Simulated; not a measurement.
# BPd3Pr, PBE: a self-consistent calculation at fixed positions

Program: an electronic-structure code (development build), plane waves with its own PAW datasets. The cell is a known structure type with other elements put in, at an estimated volume. It was generated, and needn't be a real material.

## Input

Lengths are in Å, energies in eV and positions fractional. Keys for the starting density, mixing and convergence are left out.

```yaml
crystal:
  lattice:
    - [4.183354, 0.0, 0.0]
    - [0.0, 4.183354, 0.0]
    - [0.0, 0.0, 4.183354]
  atoms:
    - { symbol: B, position: [0.5, 0.5, 0.5] }
    - { symbol: Pd, position: [0.0, 0.5, 0.5] }
    - { symbol: Pd, position: [0.5, 0.0, 0.5] }
    - { symbol: Pd, position: [0.5, 0.5, 0.0] }
    - { symbol: Pr, position: [0.0, 0.0, 0.0] }
kpoints:
  mp_grid: { grid: [4, 4, 4], shift: [0.0, 0.0, 0.0] }
magnetization:
  spin_polarized: false
scf:
  occupations: { method: cold, width: 0.1344 }
  lower_state_search: "off"
hamiltonian:
  pseudopotentials: { kind: paw }
  xc: pbe
basis:
  ecutwfc: 420
```

## Result

- Free energy: -28010.2507 eV per cell, -5602.0501 eV per atom (its zero depends on the PAW datasets)
- Energy extrapolated to zero smearing: -28010.2249 eV per cell
- Valence electrons: 70
- k-points at the start of the run: 10
- Spin: not polarised

Electrons near each atom are the smooth valence density's integral over a sphere (radii in Å: B 1.15, Pd 1.40, Pr 1.40). The spheres may overlap, only waves up to 11 Å⁻¹ are summed, and the values aren't ionic charges.

| Atom | Electrons |
|---|---|
| B 1 | 3.37 |
| Pd 2 | 17.67 |
| Pd 3 | 17.67 |
| Pd 4 | 17.67 |
| Pr 5 | 10.58 |

Long-wave Fourier components of the smooth valence density, as its integral over the cell times exp(-iG·r), in electrons:

| h k l | d, Å | Re | Im |
|---|---|---|---|
| 0 0 1 | 4.183 | -8.10 | 0.00 |
| 0 1 0 | 4.183 | -8.10 | 0.00 |
| 1 0 0 | 4.183 | -8.10 | 0.00 |
| 0 1 1 | 2.958 | -4.72 | 0.00 |
| 0 1 -1 | 2.958 | -4.72 | 0.00 |
| 1 0 1 | 2.958 | -4.72 | 0.00 |
| 1 0 -1 | 2.958 | -4.72 | 0.00 |
| 1 1 0 | 2.958 | -4.72 | 0.00 |
| 1 -1 0 | 2.958 | -4.72 | 0.00 |
| 1 1 1 | 2.415 | 31.3 | 0.00 |
| 1 1 -1 | 2.415 | 31.3 | 0.00 |
| 1 -1 1 | 2.415 | 31.3 | 0.00 |
| 1 -1 -1 | 2.415 | 31.3 | 0.00 |
| 0 0 2 | 2.092 | 26.9 | 0.00 |

This state isn't known to be the ground state.
